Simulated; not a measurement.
# Se2Na2Cu2, HSE06: a self-consistent calculation at fixed positions

Program: an electronic-structure code (development build), plane waves with its own PAW datasets. The cell matches entry 7221370 of the Crystallography Open Database, at 1.015 times its volume per atom.

## Input

Lengths are in Å, energies in eV and positions fractional. Keys for the starting density, mixing and convergence are left out.

```yaml
crystal:
  lattice:
    - [4.120035, 0.0, 0.0]
    - [0.0, 4.120035, 0.0]
    - [0.0, 0.0, 6.853326]
  atoms:
    - { symbol: Se, position: [0.25, 0.25, 0.723] }
    - { symbol: Se, position: [0.75, 0.75, 0.277] }
    - { symbol: Na, position: [0.25, 0.25, 0.151] }
    - { symbol: Na, position: [0.75, 0.75, 0.849] }
    - { symbol: Cu, position: [0.75, 0.25, 0.5], spin: 1.0 }
    - { symbol: Cu, position: [0.25, 0.75, 0.5], spin: 1.0 }
kpoints:
  mp_grid: { grid: [3, 3, 2], shift: [0, 0, 0] }
magnetization:
  spin_polarized: true
scf:
  occupations: { method: fermi_dirac }
hamiltonian:
  pseudopotentials: { kind: paw }
  xc: hse06
basis:
  ecutwfc: 420
```

## Result

The hybrid ran on the mesh above. Its free energy and density were then corrected to a 5×5×3 mesh, by adding the change that a PBE run showed between the two meshes.

- Free energy: -27167.0384 eV per cell, -4527.8397 eV per atom (its zero depends on the PAW datasets)
- Valence electrons: 88
- k-points at the start of the run: 6
- Spin: collinear, with every site's spin moment under 0.01 μB

Electrons near each atom are the smooth valence density's integral over a sphere (radii in Å: Se 1.40, Na 1.40, Cu 1.40). The spheres may overlap, only waves up to 11 Å⁻¹ are summed, and the values aren't ionic charges.

| Atom | Electrons |
|---|---|
| Se 1 | 15.19 |
| Se 2 | 15.19 |
| Na 3 | 8.35 |
| Na 4 | 8.35 |
| Cu 5 | 18.48 |
| Cu 6 | 18.48 |

Long-wave Fourier components of the smooth valence density, as its integral over the cell times exp(-iG·r), in electrons:

| h k l | d, Å | Re | Im |
|---|---|---|---|
| 0 0 1 | 6.853 | -31.3 | 0.00 |
| 0 1 1 | 3.531 | 12.2 | 0.00 |
| 0 1 -1 | 3.531 | -12.2 | 0.00 |
| 1 0 1 | 3.531 | 12.2 | 0.00 |
| 1 0 -1 | 3.531 | -12.2 | 0.00 |
| 0 0 2 | 3.427 | 3.92 | 0.00 |
| 1 1 0 | 2.913 | -5.63 | 0.00 |
| 1 -1 0 | 2.913 | 5.63 | 0.00 |
| 1 1 1 | 2.681 | -31.8 | 0.00 |
| 1 1 -1 | 2.681 | -31.8 | 0.00 |
| 1 -1 1 | 2.681 | 31.8 | 0.00 |
| 1 -1 -1 | 2.681 | 31.8 | 0.00 |
| 0 1 2 | 2.635 | -18.4 | 0.00 |
| 0 1 -2 | 2.635 | 18.4 | 0.00 |

This state isn't known to be the ground state.
